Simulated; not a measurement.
# As4Th2, r2SCAN: a self-consistent calculation at fixed positions

Program: an electronic-structure code (development build), plane waves with its own PAW datasets. The cell is a known structure type with other elements put in, at an estimated volume, with no exact symmetry. It was generated, and needn't be a real material.

## Input

Lengths are in Å, energies in eV and positions fractional. Keys for the starting density, mixing and convergence are left out.

```yaml
crystal:
  lattice:
    - [4.10529277, -0.02637885, 0.02338514]
    - [-0.02637885, 3.97019652, -0.03998286]
    - [0.04907568, -0.08391037, 8.55190048]
  atoms:
    - { symbol: As, position: [0.004511, 0.007088, 0.993063] }
    - { symbol: As, position: [0.492859, 0.491102, 0.007734] }
    - { symbol: As, position: [0.484266, 0.007719, 0.637636] }
    - { symbol: As, position: [0.019992, 0.495693, 0.357083] }
    - { symbol: Th, position: [0.508283, 0.003385, 0.284334] }
    - { symbol: Th, position: [0.987463, 0.498964, 0.721518] }
kpoints:
  mp_grid: { grid: [5, 5, 2], shift: [0.0, 0.5, 0.5] }
magnetization:
  spin_polarized: false
scf:
  occupations: { method: gaussian, width: 0.065 }
  lower_state_search: "off"
hamiltonian:
  pseudopotentials: { kind: paw }
  xc: r2scan
basis:
  ecutwfc: 500
```

## Result

- Free energy: -45954.3548 eV per cell, -7659.0591 eV per atom (its zero depends on the PAW datasets)
- Energy extrapolated to zero smearing: -45954.3513 eV per cell
- Valence electrons: 84
- k-points at the start of the run: 25
- Spin: not polarised

Electrons near each atom are the smooth valence density's integral over a sphere (radii in Å: As 1.40, Th 1.40). The spheres may overlap, only waves up to 11 Å⁻¹ are summed, and the values aren't ionic charges.

| Atom | Electrons |
|---|---|
| As 1 | 14.04 |
| As 2 | 14.04 |
| As 3 | 14.35 |
| As 4 | 14.36 |
| Th 5 | 8.57 |
| Th 6 | 8.56 |

Long-wave Fourier components of the smooth valence density, as its integral over the cell times exp(-iG·r), in electrons:

| h k l | d, Å | Re | Im |
|---|---|---|---|
| 0 0 1 | 8.550 | 6.17 | -0.30 |
| 0 0 2 | 4.275 | 7.23 | 0.18 |
| 1 0 0 | 4.105 | -0.04 | -2.75 |
| 0 1 0 | 3.969 | 0.00 | -2.25 |
| 1 0 1 | 3.717 | 0.11 | -5.19 |
| 1 0 -1 | 3.684 | 0.94 | 6.62 |
| 0 1 -1 | 3.628 | -0.57 | -8.73 |
| 0 1 1 | 3.573 | -0.37 | 7.75 |
| 1 0 2 | 2.978 | -0.47 | 18.0 |
| 1 0 -2 | 2.944 | -0.98 | -19.3 |
| 0 1 -2 | 2.938 | 0.97 | 14.3 |
| 0 1 2 | 2.881 | 0.55 | -15.6 |
| 1 -1 0 | 2.872 | -6.74 | -0.04 |
| 0 0 3 | 2.850 | 40.0 | 0.51 |

This state isn't known to be the ground state.
